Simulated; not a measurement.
# Y3Li3Pb3, PBE: a self-consistent calculation at fixed positions

Program: an electronic-structure code (development build), plane waves with its own PAW datasets. The cell is a known structure type with other elements put in, then strained and with its atoms displaced. It was generated, and needn't be a real material.

## Input

Lengths are in Å, energies in eV and positions fractional. Keys for the starting density, mixing and convergence are left out.

```yaml
crystal:
  lattice:
    - [2.477322, 4.417806, 0.006734]
    - [-2.371352, 4.356624, 0.002514]
    - [0.009369, 0.011857, 11.025022]
  atoms:
    - { symbol: "Y", position: [0.038851, 0.947629, 0.325689] }
    - { symbol: "Y", position: [0.995998, 0.072868, 0.690481] }
    - { symbol: "Y", position: [0.080704, 0.963373, 0.959237] }
    - { symbol: Li, position: [0.307123, 0.309996, 0.212157] }
    - { symbol: Li, position: [0.337303, 0.326253, 0.79465] }
    - { symbol: Li, position: [0.634918, 0.648643, 0.514871] }
    - { symbol: Pb, position: [0.672787, 0.653032, 0.173346] }
    - { symbol: Pb, position: [0.697644, 0.705616, 0.825078] }
    - { symbol: Pb, position: [0.304352, 0.299233, 0.509184] }
kpoints:
  mp_grid: { grid: [4, 4, 2], shift: [0.5, 0.0, 0.5] }
magnetization:
  spin_polarized: false
scf:
  occupations: { method: methfessel_paxton, width: 0.0319 }
  lower_state_search: "off"
hamiltonian:
  pseudopotentials: { kind: paw }
  xc: pbe
basis:
  ecutwfc: 420
```

## Result

- Free energy: -47881.8117 eV per cell, -5320.2013 eV per atom (its zero depends on the PAW datasets)
- Energy extrapolated to zero smearing: -47881.8114 eV per cell
- Valence electrons: 84
- k-points at the start of the run: 16
- Spin: not polarised

Electrons near each atom are the smooth valence density's integral over a sphere (radii in Å: Y 1.40, Li 1.40, Pb 1.40). The spheres may overlap, only waves up to 11 Å⁻¹ are summed, and the values aren't ionic charges.

| Atom | Electrons |
|---|---|
| Y 1 | 8.75 |
| Y 2 | 8.92 |
| Y 3 | 8.83 |
| Li 4 | 2.72 |
| Li 5 | 2.85 |
| Li 6 | 2.68 |
| Pb 7 | 12.11 |
| Pb 8 | 12.25 |
| Pb 9 | 12.13 |

Long-wave Fourier components of the smooth valence density, as its integral over the cell times exp(-iG·r), in electrons:

| h k l | d, Å | Re | Im |
|---|---|---|---|
| 0 0 1 | 11.025 | -1.00 | 4.08 |
| 0 0 2 | 5.513 | -7.53 | 3.48 |
| 1 1 0 | 4.386 | -3.50 | -12.1 |
| 1 0 0 | 4.288 | 5.82 | 1.59 |
| 0 1 0 | 4.199 | 5.47 | 6.80 |
| 1 1 1 | 4.078 | 3.34 | -12.3 |
| 1 1 -1 | 4.073 | 2.28 | -8.83 |
| 1 0 1 | 4.000 | -0.28 | 14.7 |
| 1 0 -1 | 3.993 | 2.09 | 9.46 |
| 0 1 -1 | 3.925 | -2.11 | 12.0 |
| 0 1 1 | 3.924 | 4.66 | 19.4 |
| 0 0 3 | 3.675 | -15.4 | 4.57 |
| 1 1 2 | 3.436 | -4.70 | 10.4 |
| 1 1 -2 | 3.429 | 2.59 | 5.44 |

This state isn't known to be the ground state.
